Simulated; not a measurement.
# Mg2Ti4O8, PBE +U: a self-consistent calculation at fixed positions

Program: an electronic-structure code (development build), plane waves with its own PAW datasets. The cell is a known structure type with other elements put in, at an estimated volume. It was generated, and needn't be a real material.

## Input

Lengths are in Å, energies in eV and positions fractional. Keys for the starting density, mixing and convergence are left out.

```yaml
crystal:
  lattice:
    - [0.0, 4.22233429, 4.22233429]
    - [4.22233429, 0.0, 4.22233429]
    - [4.22233429, 4.22233429, 0.0]
  atoms:
    - { symbol: Mg, position: [0.125, 0.125, 0.125] }
    - { symbol: Mg, position: [0.875, 0.875, 0.875] }
    - { symbol: Ti, position: [0.5, 0.5, 0.5], spin: 1.0 }
    - { symbol: Ti, position: [0.0, 0.5, 0.5], spin: 1.0 }
    - { symbol: Ti, position: [0.5, 0.5, 0.0], spin: -1.0 }
    - { symbol: Ti, position: [0.5, 0.0, 0.5], spin: -1.0 }
    - { symbol: O, position: [0.2617, 0.2617, 0.2617] }
    - { symbol: O, position: [0.2851, 0.7383, 0.7383] }
    - { symbol: O, position: [0.2617, 0.2617, 0.7149] }
    - { symbol: O, position: [0.7383, 0.2851, 0.7383] }
    - { symbol: O, position: [0.7149, 0.2617, 0.2617] }
    - { symbol: O, position: [0.7383, 0.7383, 0.7383] }
    - { symbol: O, position: [0.2617, 0.7149, 0.2617] }
    - { symbol: O, position: [0.7383, 0.7383, 0.2851] }
kpoints:
  mp_grid: { grid: [4, 4, 4], shift: [0.0, 0.0, 0.0] }
magnetization:
  spin_polarized: true
scf:
  occupations: { method: methfessel_paxton, width: 0.0746 }
hamiltonian:
  pseudopotentials: { kind: paw }
  xc: pbe
  hubbard:
    projectors: all-electron-ortho-atomic
    sites: [{ species: Ti, l: d, u_eff: 3.19 }]
basis:
  ecutwfc: 420
```

## Result

- Free energy: -18395.4894 eV per cell, -1313.9635 eV per atom (its zero depends on the PAW datasets)
- Energy extrapolated to zero smearing: -18395.4894 eV per cell
- Valence electrons: 116
- k-points at the start of the run: 36 (the crystal's symmetry wasn't imposed)
- Spin: collinear
- Total spin moment of the cell: about 0.0 μB

Electrons near each atom are the smooth valence density's integral over a sphere (radii in Å: Mg 1.40, Ti 1.40, O 0.95). The spheres may overlap, only waves up to 11 Å⁻¹ are summed, and the values aren't ionic charges. The spin moments are the program's own, from other spheres that don't overlap.

| Atom | Electrons | Spin moment, μB |
|---|---|---|
| Mg 1 | 9.64 | 0.00 |
| Mg 2 | 9.64 | 0.00 |
| Ti 3 | 11.75 | 0.66 |
| Ti 4 | 11.75 | 0.67 |
| Ti 5 | 11.75 | -0.67 |
| Ti 6 | 11.75 | -0.66 |
| O 7 | 5.83 | 0.01 |
| O 8 | 5.83 | -0.02 |
| O 9 | 5.83 | 0.02 |
| O 10 | 5.83 | -0.01 |
| O 11 | 5.83 | -0.02 |
| O 12 | 5.83 | 0.01 |
| O 13 | 5.83 | -0.01 |
| O 14 | 5.83 | 0.02 |

Long-wave Fourier components of the smooth valence density, as its integral over the cell times exp(-iG·r), in electrons:

| h k l | d, Å | Re | Im |
|---|---|---|---|
| 0 0 1 | 4.875 | -12.0 | 0.00 |
| 0 1 0 | 4.875 | -12.0 | 0.00 |
| 1 0 0 | 4.875 | -12.0 | 0.00 |
| 1 1 1 | 4.875 | 12.0 | 0.00 |
| 0 1 -1 | 2.986 | 14.8 | 0.00 |
| 1 0 -1 | 2.986 | 14.9 | 0.00 |
| 1 1 2 | 2.986 | -14.8 | 0.00 |
| 1 2 1 | 2.986 | -14.9 | 0.00 |
| 1 -1 0 | 2.986 | 14.8 | 0.00 |
| 2 1 1 | 2.986 | -14.8 | 0.00 |
| 0 1 2 | 2.546 | -20.8 | 0.00 |
| 0 2 1 | 2.546 | -20.9 | 0.00 |
| 1 0 2 | 2.546 | -20.9 | 0.00 |
| 1 1 -1 | 2.546 | 20.9 | 0.00 |

This state isn't known to be the ground state.
